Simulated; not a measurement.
# DyNiSb, PBE: a self-consistent calculation at fixed positions

Program: an electronic-structure code (development build), plane waves with its own PAW datasets. The cell is a known structure type with other elements put in, then strained and with its atoms displaced. It was generated, and needn't be a real material.

## Input

Lengths are in Å, energies in eV and positions fractional. Keys for the starting density, mixing and convergence are left out.

```yaml
crystal:
  lattice:
    - [0.006361, 3.175034, 3.164457]
    - [3.163261, -0.003164, 3.173982]
    - [3.147939, 3.169238, 0.012158]
  atoms:
    - { symbol: Dy, position: [0.464541, 0.4869, 0.519822] }
    - { symbol: Ni, position: [0.178691, 0.275269, 0.274474] }
    - { symbol: Sb, position: [0.941966, 0.966376, 0.038761] }
kpoints:
  mp_grid: { grid: [5, 5, 5], shift: [0.5, 0.0, 0.5] }
magnetization:
  spin_polarized: false
scf:
  occupations: { method: fermi_dirac }
  lower_state_search: "off"
hamiltonian:
  pseudopotentials: { kind: paw }
  xc: pbe
basis:
  ecutwfc: 420
```

## Result

- Free energy: -22928.1332 eV per cell, -7642.7111 eV per atom (its zero depends on the PAW datasets)
- Energy extrapolated to zero smearing: -22927.7331 eV per cell
- Valence electrons: 53
- k-points at the start of the run: 63
- Spin: not polarised

Electrons near each atom are the smooth valence density's integral over a sphere (radii in Å: Dy 1.40, Ni 1.38, Sb 1.40). The spheres may overlap, only waves up to 11 Å⁻¹ are summed, and the values aren't ionic charges.

| Atom | Electrons |
|---|---|
| Dy 1 | 18.06 |
| Ni 2 | 17.79 |
| Sb 3 | 13.28 |

Long-wave Fourier components of the smooth valence density, as its integral over the cell times exp(-iG·r), in electrons:

| h k l | d, Å | Re | Im |
|---|---|---|---|
| 0 1 0 | 3.663 | -6.60 | -13.7 |
| 1 1 1 | 3.658 | -6.37 | 15.5 |
| 1 0 0 | 3.648 | 2.08 | -12.9 |
| 0 0 1 | 3.639 | -6.50 | -15.3 |
| 1 0 1 | 3.174 | 8.93 | -1.66 |
| 1 1 0 | 3.163 | 6.89 | 5.01 |
| 0 1 1 | 3.152 | 9.05 | 3.45 |
| 2 1 1 | 2.241 | 23.7 | 14.4 |
| 1 2 1 | 2.240 | 26.6 | 5.71 |
| 1 -1 0 | 2.240 | 25.7 | 8.93 |
| 0 1 -1 | 2.239 | 27.0 | 4.86 |
| 1 1 2 | 2.233 | 27.8 | 0.93 |
| 1 0 -1 | 2.225 | 24.0 | 13.5 |
| 1 -1 1 | 1.914 | 1.72 | -9.63 |

This state isn't known to be the ground state.
